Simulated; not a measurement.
# Au5Sr, PBE: a self-consistent calculation at fixed positions

Program: an electronic-structure code (development build), plane waves with its own PAW datasets. The cell is a known structure type with other elements put in, at an estimated volume. It was generated, and needn't be a real material.

## Input

Lengths are in Å, energies in eV and positions fractional. Keys for the starting density, mixing and convergence are left out.

```yaml
crystal:
  lattice:
    - [2.832823, 4.906589, 0.0]
    - [-2.832823, 4.906589, 0.0]
    - [0.0, 0.0, 4.622612]
  atoms:
    - { symbol: Au, position: [0.3333, 0.3334, 0.0] }
    - { symbol: Au, position: [0.6666, 0.6667, 0.0] }
    - { symbol: Au, position: [0.5, 0.5, 0.5] }
    - { symbol: Au, position: [0.5, 0.0, 0.5] }
    - { symbol: Au, position: [0.0, 0.5, 0.5] }
    - { symbol: Sr, position: [0.0, 0.0, 0.0] }
kpoints:
  mp_grid: { grid: [4, 4, 4], shift: [0.0, 0.0, 0.5] }
magnetization:
  spin_polarized: false
scf:
  occupations: { method: fermi_dirac }
  lower_state_search: "off"
hamiltonian:
  pseudopotentials: { kind: paw }
  xc: pbe
basis:
  ecutwfc: 420
```

## Result

- Free energy: -69293.4886 eV per cell, -11548.9148 eV per atom (its zero depends on the PAW datasets)
- Energy extrapolated to zero smearing: -69293.4371 eV per cell
- Valence electrons: 105
- k-points at the start of the run: 14
- Spin: not polarised

Electrons near each atom are the smooth valence density's integral over a sphere (radii in Å: Au 1.40, Sr 1.40). The spheres may overlap, only waves up to 11 Å⁻¹ are summed, and the values aren't ionic charges.

| Atom | Electrons |
|---|---|
| Au 1 | 17.86 |
| Au 2 | 17.86 |
| Au 3 | 17.86 |
| Au 4 | 17.86 |
| Au 5 | 17.86 |
| Sr 6 | 7.99 |

Long-wave Fourier components of the smooth valence density, as its integral over the cell times exp(-iG·r), in electrons:

| h k l | d, Å | Re | Im |
|---|---|---|---|
| 0 1 0 | 4.907 | -24.4 | 0.00 |
| 1 0 0 | 4.907 | -24.4 | 0.00 |
| 1 1 0 | 4.907 | -24.4 | 0.00 |
| 0 0 1 | 4.623 | -8.47 | 0.00 |
| 0 1 1 | 3.365 | 5.20 | 0.00 |
| 0 1 -1 | 3.365 | 5.20 | 0.00 |
| 1 0 1 | 3.365 | 5.20 | 0.00 |
| 1 0 -1 | 3.365 | 5.20 | 0.00 |
| 1 1 1 | 3.365 | 5.21 | 0.00 |
| 1 1 -1 | 3.365 | 5.21 | 0.00 |
| 1 -1 0 | 2.833 | 15.3 | 0.01 |
| 1 2 0 | 2.833 | 15.3 | -0.01 |
| 2 1 0 | 2.833 | 15.3 | 0.01 |
| 0 2 0 | 2.453 | 22.4 | 0.01 |

This state isn't known to be the ground state.
